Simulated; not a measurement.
# Mg4Te4, a composed functional: a self-consistent calculation at fixed positions

Program: an electronic-structure code (development build), plane waves with its own PAW datasets. The cell is a slab in vacuum. It was generated, and needn't be a real material.

## Input

Lengths are in Å, energies in eV and positions fractional. Keys for the starting density, mixing and convergence are left out.

```yaml
crystal:
  lattice:
    - [7.816226, 0.0, 0.0]
    - [3.839268, -7.751021, 0.0]
    - [0.0, 0.0, 15.079813]
  atoms:
    - { symbol: Mg, position: [0.367746, 0.033802, 0.033272] }
    - { symbol: Mg, position: [0.869441, 0.112196, 0.184178] }
    - { symbol: Mg, position: [0.982118, 0.516859, 0.112496] }
    - { symbol: Mg, position: [0.462961, 0.610793, 0.258474] }
    - { symbol: Te, position: [0.707553, 0.427647, 0.113243] }
    - { symbol: Te, position: [0.185843, 0.538684, 0.265204] }
    - { symbol: Te, position: [0.81004, 0.943663, 0.036979] }
    - { symbol: Te, position: [0.239043, 0.98243, 0.203988] }
kpoints:
  mp_grid: { grid: [3, 3, 1], shift: [0.0, 0.5, 0.0] }
magnetization:
  spin_polarized: false
scf:
  occupations: { method: fermi_dirac }
  lower_state_search: "off"
hamiltonian:
  pseudopotentials: { kind: paw }
  xc:
    exchange: { pbe: { weight: 1.0, kappa: 1.275, mu: 0.2438 } }
    correlation: pbesol
basis:
  ecutwfc: 420
```

## Result

- Free energy: -35804.9889 eV per cell, -4475.6236 eV per atom (its zero depends on the PAW datasets)
- Energy extrapolated to zero smearing: -35804.9453 eV per cell
- Valence electrons: 104
- k-points at the start of the run: 5
- Spin: not polarised

Electrons near each atom are the smooth valence density's integral over a sphere (radii in Å: Mg 1.40, Te 1.40). The spheres may overlap, only waves up to 11 Å⁻¹ are summed, and the values aren't ionic charges.

| Atom | Electrons |
|---|---|
| Mg 1 | 8.61 |
| Mg 2 | 8.92 |
| Mg 3 | 8.77 |
| Mg 4 | 8.86 |
| Te 5 | 14.23 |
| Te 6 | 14.16 |
| Te 7 | 14.04 |
| Te 8 | 14.16 |

Long-wave Fourier components of the smooth valence density, as its integral over the cell times exp(-iG·r), in electrons:

| h k l | d, Å | Re | Im |
|---|---|---|---|
| 0 0 1 | 15.080 | 50.4 | -71.4 |
| 0 1 0 | 7.751 | 0.70 | 2.83 |
| 0 0 2 | 7.540 | -17.0 | -44.9 |
| 1 0 0 | 7.004 | 8.58 | -1.47 |
| 1 1 0 | 6.954 | 10.8 | -4.28 |
| 0 1 1 | 6.894 | 16.3 | 6.68 |
| 0 1 -1 | 6.894 | 11.0 | -13.6 |
| 1 0 1 | 6.352 | -6.01 | 11.0 |
| 1 0 -1 | 6.352 | 17.2 | 24.4 |
| 1 1 1 | 6.315 | -9.22 | -18.8 |
| 1 1 -1 | 6.315 | 5.09 | 10.8 |
| 0 1 2 | 5.405 | 11.6 | -8.27 |
| 0 1 -2 | 5.405 | 27.6 | -0.28 |
| 1 0 2 | 5.132 | 14.7 | 19.1 |

This state isn't known to be the ground state.
